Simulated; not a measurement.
# F12V2Hf2, r2SCAN: a self-consistent calculation at fixed positions

Program: an electronic-structure code (development build), plane waves with its own PAW datasets. The cell is a slab in vacuum. It was generated, and needn't be a real material.

## Input

Lengths are in Å, energies in eV and positions fractional. Keys for the starting density, mixing and convergence are left out.

```yaml
crystal:
  lattice:
    - [5.718042, 0.0, 0.0]
    - [2.85324, 4.974706, 0.0]
    - [0.0, 0.0, 18.092399]
  atoms:
    - { symbol: F, position: [0.534157, 0.024289, 0.226332] }
    - { symbol: F, position: [0.884241, 0.371555, 0.481429] }
    - { symbol: F, position: [0.881388, 0.380001, 0.098431] }
    - { symbol: F, position: [0.239498, 0.705733, 0.358442] }
    - { symbol: F, position: [0.367422, 0.386254, 0.097391] }
    - { symbol: F, position: [0.691829, 0.707342, 0.364746] }
    - { symbol: F, position: [0.053694, 0.029362, 0.23158] }
    - { symbol: F, position: [0.373533, 0.359049, 0.48411] }
    - { symbol: F, position: [0.031997, 0.560419, 0.229239] }
    - { symbol: F, position: [0.377637, 0.856836, 0.48036] }
    - { symbol: F, position: [0.372597, 0.884848, 0.097852] }
    - { symbol: F, position: [0.705504, 0.209984, 0.360293] }
    - { symbol: V, position: [0.538653, 0.531159, 0.037467] }
    - { symbol: V, position: [0.882066, 0.887467, 0.286589] }
    - { symbol: Hf, position: [0.225371, 0.190558, 0.164003] }
    - { symbol: Hf, position: [0.551516, 0.531306, 0.419909] }
kpoints:
  mp_grid: { grid: [4, 4, 1], shift: [0.5, 0.5, 0.0] }
magnetization:
  spin_polarized: false
scf:
  occupations: { method: fermi_dirac }
  lower_state_search: "off"
hamiltonian:
  pseudopotentials: { kind: paw }
  xc: r2scan
basis:
  ecutwfc: 500
```

## Result

- Free energy: -47027.4644 eV per cell, -2939.2165 eV per atom (its zero depends on the PAW datasets)
- Energy extrapolated to zero smearing: -47027.1487 eV per cell
- Valence electrons: 162
- k-points at the start of the run: 8
- Spin: not polarised

Electrons near each atom are the smooth valence density's integral over a sphere (radii in Å: F 0.96, V 1.40, Hf 1.40). The spheres may overlap, only waves up to 11 Å⁻¹ are summed, and the values aren't ionic charges.

| Atom | Electrons |
|---|---|
| F 1 | 6.82 |
| F 2 | 6.70 |
| F 3 | 6.77 |
| F 4 | 6.80 |
| F 5 | 6.80 |
| F 6 | 6.82 |
| F 7 | 6.81 |
| F 8 | 6.65 |
| F 9 | 6.76 |
| F 10 | 6.72 |
| F 11 | 6.81 |
| F 12 | 6.80 |
| V 13 | 12.10 |
| V 14 | 12.30 |
| Hf 15 | 24.39 |
| Hf 16 | 24.94 |

Long-wave Fourier components of the smooth valence density, as its integral over the cell times exp(-iG·r), in electrons:

| h k l | d, Å | Re | Im |
|---|---|---|---|
| 0 0 1 | 18.092 | -14.7 | -101 |
| 0 0 2 | 9.046 | 5.45 | -0.99 |
| 0 0 3 | 6.031 | -23.4 | -40.2 |
| 0 1 0 | 4.975 | -20.3 | -9.65 |
| 1 0 0 | 4.960 | -25.7 | -11.1 |
| 1 1 0 | 4.955 | 10.6 | -24.6 |
| 0 1 1 | 4.797 | 7.37 | -20.2 |
| 0 1 -1 | 4.797 | 19.4 | -12.6 |
| 1 0 1 | 4.784 | 3.25 | -17.9 |
| 1 0 -1 | 4.784 | 20.3 | -20.7 |
| 1 1 1 | 4.779 | -28.0 | 2.21 |
| 1 1 -1 | 4.779 | -15.7 | -6.63 |
| 0 0 4 | 4.523 | -7.56 | 19.3 |
| 0 1 2 | 4.359 | -73.3 | -15.9 |

This state isn't known to be the ground state.
